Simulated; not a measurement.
# SrTiO3, r2SCAN: a self-consistent calculation at fixed positions

Program: an electronic-structure code (development build), plane waves with its own PAW datasets. The cell is strained, with displaced atoms. It was generated, and needn't be a real material.

## Input

Lengths are in Å, energies in eV and positions fractional. Keys for the starting density, mixing and convergence are left out.

```yaml
crystal:
  lattice:
    - [3.920772, -0.020476, -0.037287]
    - [-0.020476, 3.988519, -0.002357]
    - [-0.037287, -0.002357, 3.909968]
  atoms:
    - { symbol: Sr, position: [0.952535, 0.046375, 0.003769] }
    - { symbol: Ti, position: [0.4842, 0.496726, 0.428759] }
    - { symbol: O, position: [0.043119, 0.534266, 0.464907] }
    - { symbol: O, position: [0.505423, 0.064046, 0.489022] }
    - { symbol: O, position: [0.514476, 0.5157, 0.944419] }
kpoints:
  mp_grid: { grid: [5, 5, 5], shift: [0.5, 0.5, 0.5] }
magnetization:
  spin_polarized: true
scf:
  occupations: { method: fermi_dirac }
hamiltonian:
  pseudopotentials: { kind: paw }
  xc: r2scan
basis:
  ecutwfc: 500
```

## Result

- Free energy: -7774.0044 eV per cell, -1554.8009 eV per atom (its zero depends on the PAW datasets)
- Energy extrapolated to zero smearing: -7774.0044 eV per cell
- Valence electrons: 40
- k-points at the start of the run: 63
- Spin: collinear, with every site's spin moment under 0.01 μB

Electrons near each atom are the smooth valence density's integral over a sphere (radii in Å: Sr 1.40, Ti 1.40, O 0.95). The spheres may overlap, only waves up to 11 Å⁻¹ are summed, and the values aren't ionic charges.

| Atom | Electrons |
|---|---|
| Sr 1 | 8.06 |
| Ti 2 | 12.57 |
| O 3 | 5.81 |
| O 4 | 5.81 |
| O 5 | 5.78 |

Long-wave Fourier components of the smooth valence density, as its integral over the cell times exp(-iG·r), in electrons:

| h k l | d, Å | Re | Im |
|---|---|---|---|
| 0 1 0 | 3.988 | -8.25 | -2.39 |
| 1 0 0 | 3.920 | -8.06 | 0.18 |
| 0 0 1 | 3.909 | -6.96 | -3.56 |
| 1 -1 0 | 2.810 | 6.26 | 1.61 |
| 1 0 -1 | 2.795 | 6.94 | 2.52 |
| 0 1 -1 | 2.794 | 6.40 | -1.88 |
| 0 1 1 | 2.790 | 6.07 | 2.16 |
| 1 1 0 | 2.781 | 7.45 | 3.94 |
| 1 0 1 | 2.742 | 5.52 | 3.91 |
| 1 -1 -1 | 2.296 | 7.72 | 2.69 |
| 1 1 -1 | 2.282 | 6.76 | -4.09 |
| 1 -1 1 | 2.268 | 7.93 | 2.19 |
| 1 1 1 | 2.251 | 8.62 | -4.74 |
| 0 2 0 | 1.994 | 14.5 | -5.15 |

This state isn't known to be the ground state.
